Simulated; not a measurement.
# Pd3Sn, PBE0: a self-consistent calculation at fixed positions

Program: an electronic-structure code (development build), plane waves with its own PAW datasets. The cell matches entry 9004160 of the Crystallography Open Database, at 0.961 times its volume per atom.

## Input

Lengths are in Å, energies in eV and positions fractional. Keys for the starting density, mixing and convergence are left out.

```yaml
crystal:
  lattice:
    - [3.9142788, 0.0, 0.0]
    - [0.0, 3.9142788, 0.0]
    - [0.0, 0.0, 3.9142788]
  atoms:
    - { symbol: Pd, position: [0.5, 0.5, 0.0], spin: 1.0 }
    - { symbol: Pd, position: [0.0, 0.5, 0.5], spin: 1.0 }
    - { symbol: Pd, position: [0.5, 0.0, 0.5], spin: 1.0 }
    - { symbol: Sn, position: [0.0, 0.0, 0.0] }
kpoints:
  mp_grid: { grid: [3, 3, 3], shift: [0, 0, 0] }
magnetization:
  spin_polarized: true
scf:
  occupations: { method: cold, width: 0.0755 }
  lower_state_search: full
hamiltonian:
  pseudopotentials: { kind: paw }
  xc: pbe0
basis:
  ecutwfc: 420
```

## Result

The hybrid ran on the mesh above. Its free energy and density were then corrected to a 5×5×5 mesh, by adding the change that a PBE run showed between the two meshes.

- Free energy: -26954.0392 eV per cell, -6738.5098 eV per atom (its zero depends on the PAW datasets)
- Valence electrons: 68
- Spin: collinear
- Total spin moment of the cell: about 0.1 μB

Electrons near each atom are the smooth valence density's integral over a sphere (radii in Å: Pd 1.40, Sn 1.40). The spheres may overlap, only waves up to 11 Å⁻¹ are summed, and the values aren't ionic charges. The spin moments are the program's own, from other spheres that don't overlap.

| Atom | Electrons | Spin moment, μB |
|---|---|---|
| Pd 1 | 17.55 | 0.02 |
| Pd 2 | 17.55 | 0.02 |
| Pd 3 | 17.55 | 0.02 |
| Sn 4 | 12.41 | 0.02 |

Long-wave Fourier components of the smooth valence density, as its integral over the cell times exp(-iG·r), in electrons:

| h k l | d, Å | Re | Im |
|---|---|---|---|
| 0 0 1 | 3.914 | -4.05 | 0.00 |
| 0 1 0 | 3.914 | -4.05 | 0.00 |
| 1 0 0 | 3.914 | -4.05 | 0.00 |
| 0 1 1 | 2.768 | -3.35 | 0.00 |
| 0 1 -1 | 2.768 | -3.35 | 0.00 |
| 1 0 1 | 2.768 | -3.35 | 0.00 |
| 1 0 -1 | 2.768 | -3.35 | 0.00 |
| 1 1 0 | 2.768 | -3.35 | 0.00 |
| 1 -1 0 | 2.768 | -3.35 | 0.00 |
| 1 1 1 | 2.260 | 32.4 | 0.00 |
| 1 1 -1 | 2.260 | 32.4 | 0.00 |
| 1 -1 1 | 2.260 | 32.4 | 0.00 |
| 1 -1 -1 | 2.260 | 32.4 | 0.00 |
| 0 0 2 | 1.957 | 26.6 | 0.00 |

This state isn't known to be the ground state.
